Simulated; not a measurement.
# Cl4Sc2S4, PBE: a self-consistent calculation at fixed positions

Program: an electronic-structure code (development build), plane waves with its own PAW datasets. The cell is a known structure type with other elements put in, then strained and with its atoms displaced. It was generated, and needn't be a real material.

## Input

Lengths are in Å, energies in eV and positions fractional. Keys for the starting density, mixing and convergence are left out.

```yaml
crystal:
  lattice:
    - [6.272222, 0.016549, -0.047452]
    - [3.121493, -5.684559, 0.011841]
    - [2.450096, 0.046399, -6.304299]
  atoms:
    - { symbol: Cl, position: [0.431986, 0.582993, 0.230739] }
    - { symbol: Cl, position: [0.976176, 0.585065, 0.766258] }
    - { symbol: Cl, position: [0.566366, 0.417318, 0.764946] }
    - { symbol: Cl, position: [0.010987, 0.419846, 0.239227] }
    - { symbol: Sc, position: [0.12252, 0.744259, 0.00201] }
    - { symbol: Sc, position: [0.875393, 0.246783, 0.994287] }
    - { symbol: S, position: [0.860395, 0.992119, 0.328835] }
    - { symbol: S, position: [0.145914, 0.998627, 0.678278] }
    - { symbol: S, position: [0.657119, 0.997478, 0.150307] }
    - { symbol: S, position: [0.340021, 0.995987, 0.857994] }
kpoints:
  mp_grid: { grid: [4, 3, 3], shift: [0.0, 0.0, 0.0] }
magnetization:
  spin_polarized: false
scf:
  occupations: { method: fermi_dirac }
  lower_state_search: "off"
hamiltonian:
  pseudopotentials: { kind: paw }
  xc: pbe
basis:
  ecutwfc: 420
```

## Result

- Free energy: -12208.5874 eV per cell, -1220.8587 eV per atom (its zero depends on the PAW datasets)
- Energy extrapolated to zero smearing: -12208.4606 eV per cell
- Valence electrons: 74
- k-points at the start of the run: 19
- Spin: not polarised

Electrons near each atom are the smooth valence density's integral over a sphere (radii in Å: Cl 1.28, Sc 1.40, S 1.32). The spheres may overlap, only waves up to 11 Å⁻¹ are summed, and the values aren't ionic charges.

| Atom | Electrons |
|---|---|
| Cl 1 | 6.18 |
| Cl 2 | 6.18 |
| Cl 3 | 6.19 |
| Cl 4 | 6.18 |
| Sc 5 | 9.83 |
| Sc 6 | 9.82 |
| S 7 | 5.39 |
| S 8 | 5.48 |
| S 9 | 5.43 |
| S 10 | 5.48 |

Long-wave Fourier components of the smooth valence density, as its integral over the cell times exp(-iG·r), in electrons:

| h k l | d, Å | Re | Im |
|---|---|---|---|
| 0 0 1 | 6.285 | 22.4 | 0.16 |
| 0 1 0 | 5.692 | -1.68 | 0.63 |
| 1 0 0 | 5.189 | 14.1 | 0.32 |
| 1 1 0 | 5.188 | 13.6 | 0.12 |
| 1 0 1 | 4.883 | 12.6 | -0.10 |
| 1 1 1 | 4.842 | 13.7 | 0.49 |
| 0 1 -1 | 4.246 | -0.93 | 0.12 |
| 0 1 1 | 4.193 | 0.10 | 0.21 |
| 1 1 -1 | 3.486 | 1.60 | -0.24 |
| 1 0 -1 | 3.472 | 2.26 | -0.22 |
| 1 0 2 | 3.205 | 7.33 | 0.55 |
| 1 1 2 | 3.182 | 8.29 | 0.34 |
| 1 -1 0 | 3.181 | -10.2 | -0.26 |
| 1 2 0 | 3.180 | -10.6 | -0.61 |

This state isn't known to be the ground state.
